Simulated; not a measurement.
# Al7N8, PBEsol: a self-consistent calculation at fixed positions

Program: an electronic-structure code (development build), plane waves with its own PAW datasets. The cell is a crystal's, with a point defect. It was generated, and needn't be a real material.

## Input

Lengths are in Å, energies in eV and positions fractional. Keys for the starting density, mixing and convergence are left out.

```yaml
crystal:
  lattice:
    - [0.0, 4.41486218, 4.41486218]
    - [4.41486218, 0.0, 4.41486218]
    - [4.41486218, 4.41486218, 0.0]
  atoms:
    - { symbol: Al, position: [0.0, 0.0, 0.5] }
    - { symbol: Al, position: [0.0, 0.5, 0.0] }
    - { symbol: Al, position: [0.0, 0.5, 0.5] }
    - { symbol: Al, position: [0.5, 0.0, 0.0] }
    - { symbol: Al, position: [0.5, 0.0, 0.5] }
    - { symbol: Al, position: [0.5, 0.5, 0.0] }
    - { symbol: Al, position: [0.5, 0.5, 0.5] }
    - { symbol: "N", position: [0.123427998, 0.123427998, 0.123427998], spin: -0.66 }
    - { symbol: "N", position: [0.123427998, 0.123427998, 0.629716005], spin: -0.66 }
    - { symbol: "N", position: [0.123427998, 0.629716005, 0.123427998], spin: -0.66 }
    - { symbol: "N", position: [0.125, 0.625, 0.625] }
    - { symbol: "N", position: [0.629716005, 0.123427998, 0.123427998], spin: -0.66 }
    - { symbol: "N", position: [0.625, 0.125, 0.625] }
    - { symbol: "N", position: [0.625, 0.625, 0.125] }
    - { symbol: "N", position: [0.625, 0.625, 0.625] }
kpoints:
  mp_grid: { grid: [4, 4, 4], shift: [0.0, 0.0, 0.0] }
magnetization:
  spin_polarized: true
scf:
  occupations: { method: fermi_dirac, width: 0.0633 }
hamiltonian:
  pseudopotentials: { kind: paw }
  xc: pbesol
basis:
  ecutwfc: 420
total_charge: -2
```

## Result

- Free energy: -6699.9161 eV per cell, -446.6611 eV per atom (its zero depends on the PAW datasets)
- Valence electrons: 63
- Spin: collinear
- Total spin moment of the cell: about -1.0 μB

Electrons near each atom are the smooth valence density's integral over a sphere (radii in Å: Al 1.40, N 1.02). The spheres may overlap, only waves up to 11 Å⁻¹ are summed, and the values aren't ionic charges. The spin moments are the program's own, from other spheres that don't overlap.

| Atom | Electrons | Spin moment, μB |
|---|---|---|
| Al 1 | 3.37 | 0.00 |
| Al 2 | 3.37 | 0.00 |
| Al 3 | 3.37 | 0.00 |
| Al 4 | 3.37 | 0.00 |
| Al 5 | 3.37 | 0.00 |
| Al 6 | 3.37 | 0.00 |
| Al 7 | 3.38 | 0.00 |
| N 8 | 4.95 | -0.20 |
| N 9 | 4.95 | -0.20 |
| N 10 | 4.95 | -0.20 |
| N 11 | 5.16 | 0.00 |
| N 12 | 4.95 | -0.20 |
| N 13 | 5.16 | 0.00 |
| N 14 | 5.16 | 0.00 |
| N 15 | 5.16 | 0.00 |

Long-wave Fourier components of the smooth valence density, as its integral over the cell times exp(-iG·r), in electrons:

| h k l | d, Å | Re | Im |
|---|---|---|---|
| 0 0 1 | 5.098 | -1.25 | 0.04 |
| 0 1 0 | 5.098 | -1.25 | 0.04 |
| 1 0 0 | 5.098 | -1.25 | 0.04 |
| 1 1 1 | 5.098 | -1.25 | -0.04 |
| 0 1 1 | 4.415 | -0.94 | 0.00 |
| 1 0 1 | 4.415 | -0.94 | 0.00 |
| 1 1 0 | 4.415 | -0.94 | 0.00 |
| 0 1 -1 | 3.122 | -0.49 | 0.00 |
| 1 0 -1 | 3.122 | -0.49 | 0.00 |
| 1 1 2 | 3.122 | -0.49 | 0.00 |
| 1 2 1 | 3.122 | -0.49 | 0.00 |
| 1 -1 0 | 3.122 | -0.49 | 0.00 |
| 2 1 1 | 3.122 | -0.49 | 0.00 |
| 1 1 -1 | 2.662 | -0.12 | -0.06 |

This state isn't known to be the ground state.
